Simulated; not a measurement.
# GdMg3, PBE: a self-consistent calculation at fixed positions

Program: an electronic-structure code (development build), plane waves with its own PAW datasets. The cell is strained, with displaced atoms. It was generated, and needn't be a real material.

## Input

Lengths are in Å, energies in eV and positions fractional. Keys for the starting density, mixing and convergence are left out.

```yaml
crystal:
  lattice:
    - [-0.007536, 3.655432, 3.656969]
    - [3.747814, 0.039787, 3.609646]
    - [3.861348, 3.721642, -0.073746]
  atoms:
    - { symbol: Gd, position: [0.98771, 0.94538, 0.994177] }
    - { symbol: Mg, position: [0.450458, 0.526155, 0.447171] }
    - { symbol: Mg, position: [0.283227, 0.207073, 0.240742] }
    - { symbol: Mg, position: [0.743204, 0.808468, 0.694508] }
kpoints:
  mp_grid: { grid: [4, 4, 4], shift: [0.0, 0.0, 0.0] }
magnetization:
  spin_polarized: false
scf:
  occupations: { method: fermi_dirac }
  lower_state_search: "off"
hamiltonian:
  pseudopotentials: { kind: paw }
  xc: pbe
basis:
  ecutwfc: 420
```

## Result

- Free energy: -15096.4792 eV per cell, -3774.1198 eV per atom (its zero depends on the PAW datasets)
- Energy extrapolated to zero smearing: -15096.0157 eV per cell
- Valence electrons: 48
- k-points at the start of the run: 36
- Spin: not polarised

Electrons near each atom are the smooth valence density's integral over a sphere (radii in Å: Gd 1.40, Mg 1.40). The spheres may overlap, only waves up to 11 Å⁻¹ are summed, and the values aren't ionic charges.

| Atom | Electrons |
|---|---|
| Gd 1 | 15.87 |
| Mg 2 | 8.87 |
| Mg 3 | 8.93 |
| Mg 4 | 8.93 |

Long-wave Fourier components of the smooth valence density, as its integral over the cell times exp(-iG·r), in electrons:

| h k l | d, Å | Re | Im |
|---|---|---|---|
| 0 0 1 | 4.385 | 3.37 | -2.70 |
| 1 0 0 | 4.283 | 3.46 | -1.31 |
| 1 1 1 | 4.271 | 3.92 | 2.07 |
| 0 1 0 | 4.213 | 9.52 | 5.57 |
| 0 1 1 | 3.806 | 4.08 | 3.56 |
| 1 1 0 | 3.669 | 3.73 | 8.12 |
| 1 0 1 | 3.667 | 3.49 | 4.24 |
| 1 0 -1 | 2.685 | 29.0 | -3.54 |
| 1 1 2 | 2.679 | 25.8 | 12.9 |
| 1 -1 0 | 2.604 | 26.7 | 0.20 |
| 0 1 -1 | 2.602 | 26.1 | -3.30 |
| 1 2 1 | 2.600 | 25.0 | 8.95 |
| 2 1 1 | 2.585 | 25.6 | 9.19 |
| 0 1 2 | 2.320 | 1.72 | 0.24 |

This state isn't known to be the ground state.
